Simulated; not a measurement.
# Tl2Na2Sb2, a composed functional: a self-consistent calculation at fixed positions

Program: an electronic-structure code (development build), plane waves with its own PAW datasets. The cell is a known structure type with other elements put in, at an estimated volume. It was generated, and needn't be a real material.

## Input

Lengths are in Å, energies in eV and positions fractional. Keys for the starting density, mixing and convergence are left out.

```yaml
crystal:
  lattice:
    - [4.797488, 0.0, 0.0]
    - [0.0, 4.797488, 0.0]
    - [0.0, 0.0, 8.093059]
  atoms:
    - { symbol: Tl, position: [0.75, 0.25, 0.5] }
    - { symbol: Tl, position: [0.25, 0.75, 0.5] }
    - { symbol: Na, position: [0.25, 0.25, 0.153] }
    - { symbol: Na, position: [0.75, 0.75, 0.847] }
    - { symbol: Sb, position: [0.25, 0.25, 0.721] }
    - { symbol: Sb, position: [0.75, 0.75, 0.279] }
kpoints:
  mp_grid: { grid: [2, 2, 1], shift: [0, 0, 0] }
magnetization:
  spin_polarized: false
scf:
  occupations: { method: fermi_dirac }
hamiltonian:
  pseudopotentials: { kind: paw }
  xc:
    exchange: pbe
    correlation: pbe
    exx: { coeff: 0.351, omega: 0.11 }
basis:
  ecutwfc: 420
```

## Result

The hybrid ran on the mesh above. Its free energy and density were then corrected to a 4×4×3 mesh, by adding the change that a PBE run showed between the two meshes.

- Free energy: -38852.9902 eV per cell, -6475.4984 eV per atom (its zero depends on the PAW datasets)
- Valence electrons: 74
- k-points at the start of the run: 3
- Spin: not polarised

Electrons near each atom are the smooth valence density's integral over a sphere (radii in Å: Tl 1.40, Na 1.40, Sb 1.40). The spheres may overlap, only waves up to 11 Å⁻¹ are summed, and the values aren't ionic charges.

| Atom | Electrons |
|---|---|
| Tl 1 | 11.35 |
| Tl 2 | 11.35 |
| Na 3 | 8.15 |
| Na 4 | 8.15 |
| Sb 5 | 13.12 |
| Sb 6 | 13.12 |

Long-wave Fourier components of the smooth valence density, as its integral over the cell times exp(-iG·r), in electrons:

| h k l | d, Å | Re | Im |
|---|---|---|---|
| 0 0 1 | 8.093 | -18.9 | 0.00 |
| 0 1 1 | 4.127 | 9.79 | 0.00 |
| 0 1 -1 | 4.127 | -9.79 | 0.00 |
| 1 0 1 | 4.127 | 9.79 | 0.00 |
| 1 0 -1 | 4.127 | -9.79 | 0.00 |
| 0 0 2 | 4.046 | -7.73 | 0.00 |
| 1 1 0 | 3.392 | -17.7 | 0.00 |
| 1 -1 0 | 3.392 | 17.7 | 0.00 |
| 1 1 1 | 3.129 | -18.9 | 0.00 |
| 1 1 -1 | 3.129 | -18.9 | 0.00 |
| 1 -1 1 | 3.129 | 18.9 | 0.00 |
| 1 -1 -1 | 3.129 | 18.9 | 0.00 |
| 0 1 2 | 3.093 | -19.1 | 0.00 |
| 0 1 -2 | 3.093 | 19.1 | 0.00 |

This state isn't known to be the ground state.
